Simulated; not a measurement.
# Sm3Pt3Mg3, PBE: a self-consistent calculation at fixed positions

Program: an electronic-structure code (development build), plane waves with its own PAW datasets. The cell is a slab in vacuum. It was generated, and needn't be a real material.

## Input

Lengths are in Å, energies in eV and positions fractional. Keys for the starting density, mixing and convergence are left out.

```yaml
crystal:
  lattice:
    - [8.507855, 0.0, 0.0]
    - [3.217797, 6.666055, 0.0]
    - [0.0, 0.0, 19.67994499]
  atoms:
    - { symbol: Sm, position: [0.222737, 0.649955, 0.55088076] }
    - { symbol: Sm, position: [0.331507, 0.159019, 0.56808822] }
    - { symbol: Sm, position: [0.915615, 0.441602, 0.47206772] }
    - { symbol: Pt, position: [0.945883, 0.027577, 0.47444682] }
    - { symbol: Mg, position: [0.592184, 0.348831, 0.51170285] }
    - { symbol: Mg, position: [0.236483, 0.959313, 0.4378082] }
    - { symbol: Mg, position: [0.743992, 0.857425, 0.55390848] }
    - { symbol: Pt, position: [0.294716, 0.372905, 0.43191178] }
    - { symbol: Pt, position: [0.510854, 0.746122, 0.48889477] }
kpoints:
  mp_grid: { grid: [3, 3, 1], shift: [0.0, 0.0, 0.0] }
magnetization:
  spin_polarized: false
scf:
  occupations: { method: fermi_dirac }
  lower_state_search: "off"
hamiltonian:
  pseudopotentials: { kind: paw }
  xc: pbe
efield:
  axis: 3
  dipole_correction: true
  amplitude: 0.263
basis:
  ecutwfc: 420
```

## Result

- Free energy: -68058.8156 eV per cell, -7562.0906 eV per atom (its zero depends on the PAW datasets)
- Energy extrapolated to zero smearing: -68057.4559 eV per cell
- Valence electrons: 132
- k-points at the start of the run: 5
- Spin: not polarised

Electrons near each atom are the smooth valence density's integral over a sphere (radii in Å: Sm 1.40, Pt 1.40, Mg 1.40). The spheres may overlap, only waves up to 11 Å⁻¹ are summed, and the values aren't ionic charges.

| Atom | Electrons |
|---|---|
| Sm 1 | 13.70 |
| Sm 2 | 13.70 |
| Sm 3 | 13.66 |
| Pt 4 | 16.88 |
| Mg 5 | 8.92 |
| Mg 6 | 9.23 |
| Mg 7 | 8.85 |
| Pt 8 | 16.78 |
| Pt 9 | 16.94 |

Long-wave Fourier components of the smooth valence density, as the integral over the cell of the density times exp(-iG·r), in electrons:

| h k l | d, Å | Re | Im |
|---|---|---|---|
| 0 0 1 | 19.680 | -125 | -2.71 |
| 0 0 2 | 9.840 | 104 | 5.32 |
| 1 0 0 | 7.662 | -5.25 | -23.2 |
| 1 0 1 | 7.140 | 2.57 | 15.2 |
| 1 0 -1 | 7.140 | 6.79 | 24.3 |
| 0 1 0 | 6.666 | 0.01 | -1.54 |
| 1 1 0 | 6.664 | -1.09 | -0.83 |
| 0 0 3 | 6.560 | -75.8 | -7.60 |
| 0 1 1 | 6.314 | -4.47 | 3.36 |
| 0 1 -1 | 6.314 | 4.68 | -2.40 |
| 1 1 1 | 6.312 | -5.06 | -1.24 |
| 1 1 -1 | 6.312 | 4.09 | 5.33 |
| 1 0 2 | 6.045 | 0.39 | -2.02 |
| 1 0 -2 | 6.045 | -6.81 | -19.0 |

This state isn't known to be the ground state. Spin polarisation was switched off, and a magnetic state may lie much lower.
